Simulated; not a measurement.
# Si2UCu2, r2SCAN: a self-consistent calculation at fixed positions

Program: an electronic-structure code (development build), plane waves with its own PAW datasets. The cell matches entry 1534211 of the Crystallography Open Database, at 1.041 times its volume per atom.

## Input

Lengths are in Å, energies in eV and positions fractional. Keys for the starting density, mixing and convergence are left out.

```yaml
crystal:
  lattice:
    - [0.0, 4.034571, 0.0]
    - [4.034571, 0.0, 0.0]
    - [2.017285, 2.017285, -5.036373]
  atoms:
    - { symbol: Si, position: [0.382, 0.382, 0.236] }
    - { symbol: Si, position: [0.618, 0.618, 0.764] }
    - { symbol: U, position: [0.0, 0.0, 0.0] }
    - { symbol: Cu, position: [0.75, 0.25, 0.5] }
    - { symbol: Cu, position: [0.25, 0.75, 0.5] }
kpoints:
  mp_grid: { grid: [5, 5, 4], shift: [0.5, 0.5, 0.0] }
magnetization:
  spin_polarized: false
scf:
  occupations: { method: fermi_dirac }
  lower_state_search: standard
hamiltonian:
  pseudopotentials: { kind: paw }
  xc: r2scan
basis:
  ecutwfc: 500
```

## Result

- Free energy: -28640.8613 eV per cell, -5728.1723 eV per atom (its zero depends on the PAW datasets)
- Energy extrapolated to zero smearing: -28640.7033 eV per cell
- Valence electrons: 60
- k-points at the start of the run: 33
- Spin: not polarised

Electrons near each atom are the smooth valence density's integral over a sphere (radii in Å: Si 1.40, U 1.40, Cu 1.40). The spheres may overlap, only waves up to 11 Å⁻¹ are summed, and the values aren't ionic charges.

| Atom | Electrons |
|---|---|
| Si 1 | 3.63 |
| Si 2 | 3.63 |
| U 3 | 10.78 |
| Cu 4 | 18.75 |
| Cu 5 | 18.75 |

Long-wave Fourier components of the smooth valence density, as the integral over the cell of the density times exp(-iG·r), in electrons:

| h k l | d, Å | Re | Im |
|---|---|---|---|
| 0 0 1 | 5.036 | -24.0 | 0.00 |
| 0 1 1 | 3.745 | 4.72 | 0.00 |
| 1 0 1 | 3.745 | 4.72 | 0.00 |
| 0 1 0 | 3.745 | 4.72 | 0.00 |
| 1 0 0 | 3.745 | 4.72 | 0.00 |
| 1 1 1 | 2.853 | -21.9 | 0.00 |
| 1 -1 0 | 2.853 | -21.8 | 0.00 |
| 0 1 2 | 2.581 | 4.80 | 0.00 |
| 0 1 -1 | 2.581 | 4.80 | 0.00 |
| 1 0 2 | 2.581 | 4.80 | 0.00 |
| 1 0 -1 | 2.581 | 4.80 | 0.00 |
| 0 0 2 | 2.518 | 29.3 | 0.00 |
| 1 1 0 | 2.482 | 30.2 | 0.00 |
| 1 1 2 | 2.482 | 30.2 | 0.00 |

This state isn't known to be the ground state.
